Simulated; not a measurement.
# Be2Li2P2, r2SCAN: a self-consistent calculation at fixed positions

Program: an electronic-structure code (development build), plane waves with its own PAW datasets. The cell matches entry 9008325 of the Crystallography Open Database, at 0.997 times its volume per atom.

## Input

Lengths are in Å, energies in eV and positions fractional. Keys for the starting density, mixing and convergence are left out.

```yaml
crystal:
  lattice:
    - [3.612941, 0.0, 0.0]
    - [0.0, 3.612941, 0.0]
    - [0.0, 0.0, 6.025231]
  atoms:
    - { symbol: Be, position: [0.0, 0.0, 0.0] }
    - { symbol: Be, position: [0.5, 0.5, 0.0] }
    - { symbol: Li, position: [0.5, 0.0, 0.659] }
    - { symbol: Li, position: [0.0, 0.5, 0.341] }
    - { symbol: P, position: [0.5, 0.0, 0.219] }
    - { symbol: P, position: [0.0, 0.5, 0.781] }
kpoints:
  mp_grid: { grid: [5, 5, 3], shift: [0.0, 0.0, 0.0] }
magnetization:
  spin_polarized: false
scf:
  occupations: { method: fermi_dirac }
  lower_state_search: "off"
hamiltonian:
  pseudopotentials: { kind: paw }
  xc: r2scan
basis:
  ecutwfc: 500
```

## Result

- Free energy: -2119.2136 eV per cell, -353.2023 eV per atom (its zero depends on the PAW datasets)
- Energy extrapolated to zero smearing: -2119.2135 eV per cell
- Valence electrons: 20
- k-points at the start of the run: 12
- Spin: not polarised

Electrons near each atom are the smooth valence density's integral over a sphere (radii in Å: Be 1.31, Li 1.40, P 1.39). The spheres may overlap, only waves up to 11 Å⁻¹ are summed, and the values aren't ionic charges.

| Atom | Electrons |
|---|---|
| Be 1 | 2.20 |
| Be 2 | 2.20 |
| Li 3 | 2.75 |
| Li 4 | 2.75 |
| P 5 | 4.80 |
| P 6 | 4.80 |

Long-wave Fourier components of the smooth valence density, as its integral over the cell times exp(-iG·r), in electrons:

| h k l | d, Å | Re | Im |
|---|---|---|---|
| 0 0 1 | 6.025 | 1.73 | 0.00 |
| 0 1 1 | 3.099 | 0.00 | -0.78 |
| 0 1 -1 | 3.099 | 0.00 | 0.78 |
| 1 0 1 | 3.099 | 0.00 | 0.78 |
| 1 0 -1 | 3.099 | 0.00 | -0.78 |
| 0 0 2 | 3.013 | -3.86 | 0.00 |
| 1 1 0 | 2.555 | -5.09 | 0.00 |
| 1 -1 0 | 2.555 | -5.09 | 0.00 |
| 1 1 1 | 2.352 | 1.87 | 0.00 |
| 1 1 -1 | 2.352 | 1.87 | 0.00 |
| 1 -1 1 | 2.352 | 1.87 | 0.00 |
| 1 -1 -1 | 2.352 | 1.87 | 0.00 |
| 0 1 2 | 2.314 | 0.00 | -3.58 |
| 0 1 -2 | 2.314 | 0.00 | 3.58 |

This state isn't known to be the ground state.
